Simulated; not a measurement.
# P2Ni2Y, a composed functional: a self-consistent calculation at fixed positions

Program: an electronic-structure code (development build), plane waves with its own PAW datasets. The cell is strained, with displaced atoms. It was generated, and needn't be a real material.

## Input

Lengths are in Å, energies in eV and positions fractional. Keys for the starting density, mixing and convergence are left out.

```yaml
crystal:
  lattice:
    - [0.030254, 3.859337, 0.025435]
    - [3.860137, 0.030254, -0.064419]
    - [2.023086, 1.914041, -4.784273]
  atoms:
    - { symbol: P, position: [0.374724, 0.387107, 0.26179] }
    - { symbol: P, position: [0.611502, 0.600471, 0.756417] }
    - { symbol: Ni, position: [0.765764, 0.253612, 0.488063] }
    - { symbol: Ni, position: [0.246209, 0.759061, 0.492445] }
    - { symbol: "Y", position: [0.018251, 0.992568, 0.99935] }
kpoints:
  mp_grid: { grid: [3, 3, 2], shift: [0, 0, 0] }
magnetization:
  spin_polarized: false
scf:
  occupations: { method: cold, width: 0.1665 }
hamiltonian:
  pseudopotentials: { kind: paw }
  xc:
    exchange: pbe
    correlation: pbe
    exx: { coeff: 0.42, omega: 0.263 }
basis:
  ecutwfc: 420
```

## Result

The hybrid ran on the mesh above. Its free energy and density were then corrected to a 5×5×4 mesh, by adding the change that a PBE run showed between the two meshes.

- Free energy: -17044.0877 eV per cell, -3408.8175 eV per atom (its zero depends on the PAW datasets)
- Valence electrons: 57
- k-points at the start of the run: 10
- Spin: not polarised

Electrons near each atom are the smooth valence density's integral over a sphere (radii in Å: P 1.39, Ni 1.38, Y 1.40). The spheres may overlap, only waves up to 11 Å⁻¹ are summed, and the values aren't ionic charges.

| Atom | Electrons |
|---|---|
| P 1 | 5.10 |
| P 2 | 4.89 |
| Ni 3 | 18.33 |
| Ni 4 | 18.32 |
| Y 5 | 8.89 |

Long-wave Fourier components of the smooth valence density, as its integral over the cell times exp(-iG·r), in electrons:

| h k l | d, Å | Re | Im |
|---|---|---|---|
| 0 0 1 | 4.763 | -24.3 | -1.94 |
| 0 1 1 | 3.618 | 2.42 | 0.36 |
| 1 0 0 | 3.593 | 4.50 | -0.95 |
| 1 0 1 | 3.560 | 1.60 | -0.70 |
| 0 1 0 | 3.535 | 2.95 | 0.13 |
| 1 1 1 | 2.750 | -18.9 | 0.21 |
| 1 -1 0 | 2.707 | -18.9 | -0.78 |
| 0 1 2 | 2.493 | 6.91 | 0.17 |
| 1 0 -1 | 2.468 | 3.53 | -0.14 |
| 1 0 2 | 2.436 | 6.18 | -0.47 |
| 0 1 -1 | 2.413 | 4.91 | 0.29 |
| 1 1 2 | 2.396 | 27.7 | 0.88 |
| 1 -1 -1 | 2.387 | 27.6 | -2.07 |
| 0 0 2 | 2.381 | 25.8 | 3.24 |

This state isn't known to be the ground state.
